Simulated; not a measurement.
# Mo4S6, a composed functional: a self-consistent calculation at fixed positions

Program: an electronic-structure code (development build), plane waves with its own PAW datasets. The cell is a known structure type with other elements put in, then strained and with its atoms displaced. It was generated, and needn't be a real material.

## Input

Lengths are in Å, energies in eV and positions fractional. Keys for the starting density, mixing and convergence are left out.

```yaml
crystal:
  lattice:
    - [2.953139, 5.154629, 0.008575]
    - [-2.964606, 5.16125, 0.017563]
    - [-2.96921, 1.736768, 5.642569]
  atoms:
    - { symbol: Mo, position: [0.522966, 0.977454, 0.498474] }
    - { symbol: Mo, position: [0.941073, 0.039823, 0.010888] }
    - { symbol: Mo, position: [0.325173, 0.372416, 0.002761] }
    - { symbol: Mo, position: [0.725554, 0.646104, 0.016197] }
    - { symbol: S, position: [0.531024, 0.118151, 0.728904] }
    - { symbol: S, position: [0.228827, 0.863943, 0.715331] }
    - { symbol: S, position: [0.004667, 0.419312, 0.76769] }
    - { symbol: S, position: [0.466124, 0.778126, 0.294216] }
    - { symbol: S, position: [0.736682, 0.15024, 0.277702] }
    - { symbol: S, position: [0.045142, 0.500997, 0.252528] }
kpoints:
  mp_grid: { grid: [4, 4, 3], shift: [0.5, 0.5, 0.5] }
magnetization:
  spin_polarized: false
scf:
  occupations: { method: gaussian, width: 0.0294 }
  lower_state_search: "off"
hamiltonian:
  pseudopotentials: { kind: paw }
  xc: { exchange: { rpbe: 0.75, rpw86: 0.25 }, correlation: lda }
basis:
  ecutwfc: 420
```

## Result

- Free energy: -25620.4231 eV per cell, -2562.0423 eV per atom (its zero depends on the PAW datasets)
- Energy extrapolated to zero smearing: -25620.4210 eV per cell
- Valence electrons: 92
- k-points at the start of the run: 24
- Spin: not polarised

Electrons near each atom are the smooth valence density's integral over a sphere (radii in Å: Mo 1.40, S 1.32). The spheres may overlap, only waves up to 11 Å⁻¹ are summed, and the values aren't ionic charges.

| Atom | Electrons |
|---|---|
| Mo 1 | 13.42 |
| Mo 2 | 12.66 |
| Mo 3 | 12.86 |
| Mo 4 | 13.30 |
| S 5 | 6.02 |
| S 6 | 5.50 |
| S 7 | 5.65 |
| S 8 | 5.51 |
| S 9 | 5.89 |
| S 10 | 6.03 |

Long-wave Fourier components of the smooth valence density, as its integral over the cell times exp(-iG·r), in electrons:

| h k l | d, Å | Re | Im |
|---|---|---|---|
| 0 0 1 | 5.634 | 19.6 | -2.21 |
| 1 1 0 | 4.926 | -14.8 | 2.62 |
| 0 1 1 | 4.923 | -13.5 | -1.32 |
| 1 0 0 | 4.907 | -7.10 | 5.23 |
| 1 1 1 | 4.412 | 8.92 | 2.31 |
| 1 0 -1 | 4.384 | 9.10 | 2.94 |
| 0 1 0 | 4.380 | 7.96 | -1.15 |
| 0 1 2 | 3.272 | 5.84 | -0.31 |
| 1 0 1 | 3.261 | 17.4 | 3.27 |
| 1 1 -1 | 3.260 | 6.97 | 4.45 |
| 1 2 1 | 2.976 | 20.8 | -9.00 |
| 2 1 0 | 2.970 | 21.1 | -3.20 |
| 1 -1 -1 | 2.959 | 22.4 | 2.41 |
| 1 1 2 | 2.834 | -5.13 | 2.56 |

This state isn't known to be the ground state.
